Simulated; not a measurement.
# Li4Ge2Zr, PBE: a self-consistent calculation at fixed positions

Program: an electronic-structure code (development build), plane waves with its own PAW datasets. The cell is strained, with displaced atoms. It was generated, and needn't be a real material.

## Input

Lengths are in Å, energies in eV and positions fractional. Keys for the starting density, mixing and convergence are left out.

```yaml
crystal:
  lattice:
    - [4.678432, 0.052049, 0.0217]
    - [-2.29414, 4.1039, 0.048156]
    - [-2.296334, 1.438083, 6.098374]
  atoms:
    - { symbol: Li, position: [0.761064, 0.20047, 0.349679] }
    - { symbol: Li, position: [0.182738, 0.77301, 0.639168] }
    - { symbol: Li, position: [0.896468, 0.042902, 0.790411] }
    - { symbol: Li, position: [0.078895, 0.90033, 0.207711] }
    - { symbol: Ge, position: [0.656577, 0.381466, 0.914765] }
    - { symbol: Ge, position: [0.3518, 0.610538, 0.090057] }
    - { symbol: Zr, position: [0.506194, 0.489938, 0.498664] }
kpoints:
  mp_grid: { grid: [5, 5, 3], shift: [0.0, 0.0, 0.0] }
magnetization:
  spin_polarized: false
scf:
  occupations: { method: gaussian, width: 0.0395 }
  lower_state_search: "off"
hamiltonian:
  pseudopotentials: { kind: paw }
  xc: pbe
basis:
  ecutwfc: 420
```

## Result

- Free energy: -13591.7175 eV per cell, -1941.6739 eV per atom (its zero depends on the PAW datasets)
- Energy extrapolated to zero smearing: -13591.7149 eV per cell
- Valence electrons: 52
- k-points at the start of the run: 38
- Spin: not polarised

Electrons near each atom are the smooth valence density's integral over a sphere (radii in Å: Li 1.40, Ge 1.40, Zr 1.40). The spheres may overlap, only waves up to 11 Å⁻¹ are summed, and the values aren't ionic charges.

| Atom | Electrons |
|---|---|
| Li 1 | 2.89 |
| Li 2 | 2.86 |
| Li 3 | 2.75 |
| Li 4 | 2.75 |
| Ge 5 | 12.92 |
| Ge 6 | 12.93 |
| Zr 7 | 10.15 |

Long-wave Fourier components of the smooth valence density, as its integral over the cell times exp(-iG·r), in electrons:

| h k l | d, Å | Re | Im |
|---|---|---|---|
| 0 0 1 | 6.088 | 9.64 | -0.52 |
| 1 0 0 | 4.027 | -16.0 | 1.13 |
| 0 1 0 | 4.002 | -19.7 | -0.13 |
| 1 -1 -1 | 3.942 | -16.3 | 0.94 |
| 0 1 1 | 3.802 | -0.17 | 0.51 |
| 1 0 -1 | 3.716 | 5.22 | -0.66 |
| 1 -1 0 | 3.680 | 3.35 | -1.18 |
| 1 0 1 | 3.088 | -11.0 | 0.97 |
| 0 0 2 | 3.044 | 10.3 | -0.26 |
| 1 -1 -2 | 3.032 | -10.0 | -0.25 |
| 0 1 -1 | 3.019 | -11.6 | -0.46 |
| 0 1 2 | 2.775 | 0.41 | -0.36 |
| 1 0 -2 | 2.700 | 4.78 | 0.54 |
| 1 -1 1 | 2.698 | 3.38 | 0.58 |

This state isn't known to be the ground state.
